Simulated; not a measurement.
# Sr2Cd4, PBE0: a self-consistent calculation at fixed positions

Program: an electronic-structure code (development build), plane waves with its own PAW datasets. The cell is strained, with displaced atoms. It was generated, and needn't be a real material.

## Input

Lengths are in Å, energies in eV and positions fractional. Keys for the starting density, mixing and convergence are left out.

```yaml
crystal:
  lattice:
    - [-2.603487, 3.85248, 4.287364]
    - [5.062412, 0.039647, -0.123884]
    - [2.666406, 3.889142, -4.284535]
  atoms:
    - { symbol: Sr, position: [0.305991, 0.057479, 0.198946] }
    - { symbol: Sr, position: [0.699752, 0.946478, 0.803603] }
    - { symbol: Cd, position: [0.88601, 0.334825, 0.218471] }
    - { symbol: Cd, position: [0.273983, 0.325613, 0.611965] }
    - { symbol: Cd, position: [0.113095, 0.669543, 0.777449] }
    - { symbol: Cd, position: [0.709487, 0.653286, 0.389392] }
kpoints:
  mp_grid: { grid: [2, 3, 2], shift: [0, 0, 0] }
magnetization:
  spin_polarized: false
scf:
  occupations: { method: fermi_dirac }
hamiltonian:
  pseudopotentials: { kind: paw }
  xc: pbe0
basis:
  ecutwfc: 420
```

## Result

The hybrid ran on the mesh above. Its free energy and density were then corrected to a 3×4×3 mesh, by adding the change that a PBE run showed between the two meshes.

- Free energy: -40124.9030 eV per cell, -6687.4838 eV per atom (its zero depends on the PAW datasets)
- Valence electrons: 100
- k-points at the start of the run: 8
- Spin: not polarised

Electrons near each atom are the smooth valence density's integral over a sphere (radii in Å: Sr 1.40, Cd 1.40). The spheres may overlap, only waves up to 11 Å⁻¹ are summed, and the values aren't ionic charges.

| Atom | Electrons |
|---|---|
| Sr 1 | 8.02 |
| Sr 2 | 8.02 |
| Cd 3 | 18.79 |
| Cd 4 | 18.80 |
| Cd 5 | 18.80 |
| Cd 6 | 18.79 |

Long-wave Fourier components of the smooth valence density, as its integral over the cell times exp(-iG·r), in electrons:

| h k l | d, Å | Re | Im |
|---|---|---|---|
| 1 0 0 | 5.709 | 14.7 | -0.21 |
| 0 0 1 | 5.701 | -15.7 | 0.16 |
| 1 -1 -1 | 4.435 | -20.7 | 0.14 |
| 0 1 1 | 4.265 | -0.27 | 1.94 |
| 0 1 0 | 4.247 | -20.7 | -1.04 |
| 1 0 -1 | 4.220 | -21.6 | -0.80 |
| 1 -1 0 | 4.203 | 0.18 | -0.94 |
| 1 0 1 | 3.870 | 36.9 | 1.86 |
| 1 -1 -2 | 3.063 | 21.8 | -0.10 |
| 2 -1 -1 | 3.042 | -20.5 | -0.72 |
| 1 1 0 | 2.941 | -19.9 | -2.19 |
| 0 1 2 | 2.936 | -29.3 | -1.14 |
| 0 1 -1 | 2.918 | 21.5 | -0.86 |
| 2 -1 0 | 2.897 | -29.2 | -0.14 |

This state isn't known to be the ground state.
